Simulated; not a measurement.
# Mn2DySi2, r2SCAN +U: a self-consistent calculation at fixed positions

Program: an electronic-structure code (development build), plane waves with its own PAW datasets. The cell is strained, with displaced atoms. It was generated, and needn't be a real material.

## Input

Lengths are in Å, energies in eV and positions fractional. Keys for the starting density, mixing and convergence are left out.

```yaml
crystal:
  lattice:
    - [0.037975, 3.917122, 0.038733]
    - [3.814331, 0.037975, 0.029801]
    - [1.886429, 1.925918, -5.162731]
  atoms:
    - { symbol: Mn, position: [0.742269, 0.249801, 0.492477], spin: 4.5 }
    - { symbol: Mn, position: [0.260187, 0.740109, 0.505543], spin: -4.5 }
    - { symbol: Dy, position: [0.000173, 0.994348, 0.997707], spin: 5.0 }
    - { symbol: Si, position: [0.370763, 0.377219, 0.25529] }
    - { symbol: Si, position: [0.618051, 0.627725, 0.758282] }
kpoints:
  mp_grid: { grid: [5, 5, 4], shift: [0.0, 0.5, 0.5] }
magnetization:
  spin_polarized: true
scf:
  occupations: { method: fermi_dirac, width: 0.0403 }
hamiltonian:
  pseudopotentials: { kind: paw }
  xc: r2scan
  hubbard:
    projectors: all-electron-ortho-atomic
    sites:
      - { species: Dy, l: f, u_eff: 7.42 }
      - { species: Mn, l: d, u_eff: 2.63 }
basis:
  ecutwfc: 500
```

## Result

- Free energy: -19703.2593 eV per cell, -3940.6519 eV per atom (its zero depends on the PAW datasets)
- Energy extrapolated to zero smearing: -19703.2521 eV per cell
- Valence electrons: 58
- k-points at the start of the run: 50
- Spin: collinear
- Total spin moment of the cell: about 5.2 μB

Electrons near each atom are the smooth valence density's integral over a sphere (radii in Å: Mn 1.40, Dy 1.40, Si 1.40). The spheres may overlap, only waves up to 11 Å⁻¹ are summed, and the values aren't ionic charges. The spin moments are the program's own, from other spheres that don't overlap.

| Atom | Electrons | Spin moment, μB |
|---|---|---|
| Mn 1 | 14.86 | 3.44 |
| Mn 2 | 14.88 | -3.40 |
| Dy 3 | 17.78 | 5.08 |
| Si 4 | 3.98 | -0.01 |
| Si 5 | 3.90 | -0.01 |

Long-wave Fourier components of the smooth valence density, as the integral over the cell of the density times exp(-iG·r), in electrons:

| h k l | d, Å | Re | Im |
|---|---|---|---|
| 0 0 1 | 5.196 | -9.49 | 0.08 |
| 1 0 0 | 3.688 | 10.4 | -0.11 |
| 1 0 1 | 3.641 | 14.0 | 0.22 |
| 0 1 0 | 3.598 | 10.9 | 0.52 |
| 0 1 1 | 3.563 | 11.3 | 0.84 |
| 1 1 1 | 2.759 | -6.27 | -0.07 |
| 1 -1 0 | 2.706 | -6.29 | 0.43 |
| 1 0 -1 | 2.620 | 12.6 | -0.09 |
| 0 0 2 | 2.598 | 28.4 | 0.69 |
| 0 1 -1 | 2.584 | 13.4 | 0.28 |
| 1 0 2 | 2.570 | 9.38 | 0.24 |
| 0 1 2 | 2.545 | 12.7 | 0.64 |
| 1 1 0 | 2.462 | 28.6 | 0.80 |
| 1 1 2 | 2.412 | 28.0 | 1.30 |

A later search on this cell and these settings reached a lower state, so the state above isn't the ground state. An open f shell has many self-consistent states, and a run often ends in a higher one.
